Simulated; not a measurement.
# Lu2P2O8, r2SCAN: a self-consistent calculation at fixed positions

Program: an electronic-structure code (development build), plane waves with its own PAW datasets. The cell is strained, with displaced atoms. It was generated, and needn't be a real material.

## Input

Lengths are in Å, energies in eV and positions fractional. Keys for the starting density, mixing and convergence are left out.

```yaml
crystal:
  lattice:
    - [-3.37174, 3.400801, 2.97135]
    - [3.415645, -3.401306, 3.02195]
    - [3.406772, 3.436338, -2.971925]
  atoms:
    - { symbol: Lu, position: [0.872204, 0.124567, 0.740252] }
    - { symbol: Lu, position: [0.137673, 0.881322, 0.243605] }
    - { symbol: P, position: [0.595578, 0.359326, 0.207489] }
    - { symbol: P, position: [0.394772, 0.630509, 0.750677] }
    - { symbol: O, position: [0.661797, 0.228941, 0.418841] }
    - { symbol: O, position: [0.236086, 0.298899, 0.594749] }
    - { symbol: O, position: [0.292679, 0.235644, 0.083464] }
    - { symbol: O, position: [0.179977, 0.617707, 0.924821] }
    - { symbol: O, position: [0.361899, 0.761976, 0.569332] }
    - { symbol: O, position: [0.781168, 0.366702, 0.069548] }
    - { symbol: O, position: [0.706728, 0.804539, 0.911849] }
    - { symbol: O, position: [0.818372, 0.715559, 0.429346] }
kpoints:
  mp_grid: { grid: [4, 4, 4], shift: [0.5, 0.0, 0.5] }
magnetization:
  spin_polarized: false
scf:
  occupations: { method: fermi_dirac }
  lower_state_search: "off"
hamiltonian:
  pseudopotentials: { kind: paw }
  xc: r2scan
basis:
  ecutwfc: 500
```

## Result

- Free energy: -35569.7333 eV per cell, -2964.1444 eV per atom (its zero depends on the PAW datasets)
- Energy extrapolated to zero smearing: -35569.7333 eV per cell
- Valence electrons: 108
- k-points at the start of the run: 32
- Spin: not polarised

Electrons near each atom are the smooth valence density's integral over a sphere (radii in Å: Lu 1.40, P 1.39, O 0.95). The spheres may overlap, only waves up to 11 Å⁻¹ are summed, and the values aren't ionic charges.

| Atom | Electrons |
|---|---|
| Lu 1 | 22.94 |
| Lu 2 | 22.89 |
| P 3 | 10.20 |
| P 4 | 10.29 |
| O 5 | 5.88 |
| O 6 | 5.99 |
| O 7 | 6.13 |
| O 8 | 5.84 |
| O 9 | 6.05 |
| O 10 | 6.05 |
| O 11 | 6.11 |
| O 12 | 5.86 |

Long-wave Fourier components of the smooth valence density, as its integral over the cell times exp(-iG·r), in electrons:

| h k l | d, Å | Re | Im |
|---|---|---|---|
| 0 0 1 | 4.854 | 0.22 | 0.76 |
| 1 -1 0 | 4.804 | -0.88 | 0.32 |
| 0 1 0 | 4.535 | 18.9 | -1.10 |
| 0 1 -1 | 4.507 | -19.9 | 0.39 |
| 1 0 0 | 4.506 | 19.9 | -0.49 |
| 1 0 -1 | 4.470 | 21.5 | -1.78 |
| 1 -1 1 | 3.418 | -49.4 | -0.41 |
| 1 -1 -1 | 3.411 | 48.8 | -3.17 |
| 1 1 -1 | 2.996 | 0.05 | 1.66 |
| 0 1 1 | 2.743 | 10.9 | -0.94 |
| 1 0 1 | 2.739 | -13.8 | -0.35 |
| 1 -2 0 | 2.725 | -10.5 | 1.43 |
| 0 1 -2 | 2.724 | -12.2 | 1.91 |
| 1 -2 1 | 2.721 | -11.3 | 1.58 |

This state isn't known to be the ground state.
